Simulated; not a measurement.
# Mg7F16, PBEsol: a self-consistent calculation at fixed positions

Program: an electronic-structure code (development build), plane waves with its own PAW datasets. The cell is a crystal's, with a point defect. It was generated, and needn't be a real material.

## Input

Lengths are in Å, energies in eV and positions fractional. Keys for the starting density, mixing and convergence are left out.

```yaml
crystal:
  lattice:
    - [4.66429434, 4.66429434, 0.0]
    - [-4.66429434, 4.66429434, 0.0]
    - [0.0, 0.0, 6.15686853]
  atoms:
    - { symbol: Mg, position: [0.0, 0.0, 0.5] }
    - { symbol: Mg, position: [0.5, 0.5, 0.0] }
    - { symbol: Mg, position: [0.5, 0.5, 0.5] }
    - { symbol: Mg, position: [0.5, 0.0, 0.25] }
    - { symbol: Mg, position: [0.5, 0.0, 0.75] }
    - { symbol: Mg, position: [0.0, 0.5, 0.25] }
    - { symbol: Mg, position: [0.0, 0.5, 0.75] }
    - { symbol: F, position: [0.304, 0.0, 0.0], spin: 0.3333 }
    - { symbol: F, position: [0.304, 0.0, 0.5] }
    - { symbol: F, position: [0.804, 0.5, 0.0] }
    - { symbol: F, position: [0.804, 0.5, 0.5] }
    - { symbol: F, position: [0.696, 0.0, 0.0], spin: 0.3333 }
    - { symbol: F, position: [0.696, 0.0, 0.5] }
    - { symbol: F, position: [0.196, 0.5, 0.0] }
    - { symbol: F, position: [0.196, 0.5, 0.5] }
    - { symbol: F, position: [0.5, 0.696, 0.25] }
    - { symbol: F, position: [0.5, 0.696, 0.75] }
    - { symbol: F, position: [0.0, 0.196, 0.25], spin: 0.3333 }
    - { symbol: F, position: [0.0, 0.196, 0.75], spin: 0.3333 }
    - { symbol: F, position: [0.5, 0.304, 0.25] }
    - { symbol: F, position: [0.5, 0.304, 0.75] }
    - { symbol: F, position: [0.0, 0.804, 0.25], spin: 0.3333 }
    - { symbol: F, position: [0.0, 0.804, 0.75], spin: 0.3333 }
kpoints:
  mp_grid: { grid: [3, 3, 3], shift: [0.5, 0.5, 0.0] }
magnetization:
  spin_polarized: true
scf:
  occupations: { method: gaussian, width: 0.027 }
hamiltonian:
  pseudopotentials: { kind: paw }
  xc: pbesol
basis:
  ecutwfc: 420
```

## Result

- Free energy: -26218.1708 eV per cell, -1139.9205 eV per atom (its zero depends on the PAW datasets)
- Energy extrapolated to zero smearing: -26218.1679 eV per cell
- Valence electrons: 182
- k-points at the start of the run: 8
- Spin: collinear
- Total spin moment of the cell: about 2.0 μB

Electrons near each atom are the smooth valence density's integral over a sphere (radii in Å: Mg 1.40, F 0.96). The spheres may overlap, only waves up to 11 Å⁻¹ are summed, and the values aren't ionic charges. The spin moments are the program's own, from other spheres that don't overlap.

| Atom | Electrons | Spin moment, μB |
|---|---|---|
| Mg 1 | 9.75 | 0.00 |
| Mg 2 | 9.77 | 0.00 |
| Mg 3 | 9.78 | 0.00 |
| Mg 4 | 9.77 | 0.00 |
| Mg 5 | 9.77 | 0.00 |
| Mg 6 | 9.77 | 0.00 |
| Mg 7 | 9.77 | 0.00 |
| F 8 | 6.59 | 0.30 |
| F 9 | 6.75 | 0.03 |
| F 10 | 6.74 | 0.04 |
| F 11 | 6.74 | 0.04 |
| F 12 | 6.59 | 0.30 |
| F 13 | 6.75 | 0.03 |
| F 14 | 6.74 | 0.04 |
| F 15 | 6.74 | 0.04 |
| F 16 | 6.75 | 0.01 |
| F 17 | 6.75 | 0.01 |
| F 18 | 6.61 | 0.26 |
| F 19 | 6.61 | 0.26 |
| F 20 | 6.75 | 0.01 |
| F 21 | 6.75 | 0.01 |
| F 22 | 6.61 | 0.26 |
| F 23 | 6.61 | 0.26 |

Long-wave Fourier components of the smooth valence density, as its integral over the cell times exp(-iG·r), in electrons:

| h k l | d, Å | Re | Im |
|---|---|---|---|
| 0 1 0 | 6.596 | -8.93 | 0.00 |
| 1 0 0 | 6.596 | -8.89 | 0.00 |
| 0 0 1 | 6.157 | -8.76 | 0.00 |
| 1 1 0 | 4.664 | -8.19 | 0.00 |
| 1 -1 0 | 4.664 | -8.19 | 0.00 |
| 0 1 1 | 4.501 | -8.20 | 0.00 |
| 0 1 -1 | 4.501 | -8.20 | 0.00 |
| 1 0 1 | 4.501 | -8.05 | 0.00 |
| 1 0 -1 | 4.501 | -8.05 | 0.00 |
| 1 1 1 | 3.718 | -7.60 | 0.00 |
| 1 1 -1 | 3.718 | -7.60 | 0.00 |
| 1 -1 1 | 3.718 | -7.60 | 0.00 |
| 1 -1 -1 | 3.718 | -7.60 | 0.00 |
| 0 2 0 | 3.298 | 61.5 | 0.00 |

This state isn't known to be the ground state.
